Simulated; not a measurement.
# Li2Se2H2, PBE: a self-consistent calculation at fixed positions

Program: an electronic-structure code (development build), plane waves with its own PAW datasets. The cell is a known structure type with other elements put in, then strained and with its atoms displaced. It was generated, and needn't be a real material.

## Input

Lengths are in Å, energies in eV and positions fractional. Keys for the starting density, mixing and convergence are left out.

```yaml
crystal:
  lattice:
    - [-6.578574, -0.031328, -0.011403]
    - [-0.009187, -3.01245, 2.946037]
    - [0.019401, 3.028042, 2.961923]
  atoms:
    - { symbol: Li, position: [0.51409, 0.512954, 0.50073] }
    - { symbol: Li, position: [0.966004, 0.447898, 0.51248] }
    - { symbol: Se, position: [0.257894, 0.473517, 0.00218] }
    - { symbol: Se, position: [0.710338, 0.977182, 0.486896] }
    - { symbol: H, position: [0.764616, 0.01404, 0.107561] }
    - { symbol: H, position: [0.249393, 0.162716, 0.987544] }
kpoints:
  mp_grid: { grid: [3, 4, 4], shift: [0.0, 0.0, 0.5] }
magnetization:
  spin_polarized: false
scf:
  occupations: { method: fermi_dirac }
  lower_state_search: "off"
hamiltonian:
  pseudopotentials: { kind: paw }
  xc: pbe
basis:
  ecutwfc: 420
```

## Result

- Free energy: -11382.3272 eV per cell, -1897.0545 eV per atom (its zero depends on the PAW datasets)
- Energy extrapolated to zero smearing: -11382.3272 eV per cell
- Valence electrons: 40
- k-points at the start of the run: 24
- Spin: not polarised

Electrons near each atom are the smooth valence density's integral over a sphere (radii in Å: Li 1.40, Se 1.40, H 0.66). The spheres may overlap, only waves up to 11 Å⁻¹ are summed, and the values aren't ionic charges.

| Atom | Electrons |
|---|---|
| Li 1 | 2.79 |
| Li 2 | 2.48 |
| Se 3 | 15.36 |
| Se 4 | 15.09 |
| H 5 | 0.58 |
| H 6 | 0.86 |

Long-wave Fourier components of the smooth valence density, as its integral over the cell times exp(-iG·r), in electrons:

| h k l | d, Å | Re | Im |
|---|---|---|---|
| 1 0 0 | 6.578 | -4.33 | 0.24 |
| 0 0 1 | 4.235 | -3.01 | -1.52 |
| 0 1 0 | 4.213 | -3.14 | -1.55 |
| 1 0 -1 | 3.575 | 1.24 | -25.0 |
| 1 1 0 | 3.554 | -6.21 | 22.1 |
| 1 0 1 | 3.546 | 3.78 | -24.0 |
| 1 -1 0 | 3.541 | 2.00 | 24.2 |
| 2 0 0 | 3.289 | -19.2 | -3.77 |
| 0 1 -1 | 3.020 | -17.5 | -2.27 |
| 0 1 1 | 2.954 | -16.9 | -4.76 |
| 1 1 -1 | 2.755 | 0.63 | 1.90 |
| 1 -1 1 | 2.735 | 5.14 | -0.23 |
| 1 -1 -1 | 2.698 | 2.39 | -0.17 |
| 1 1 1 | 2.691 | 3.31 | 2.24 |

This state isn't known to be the ground state.
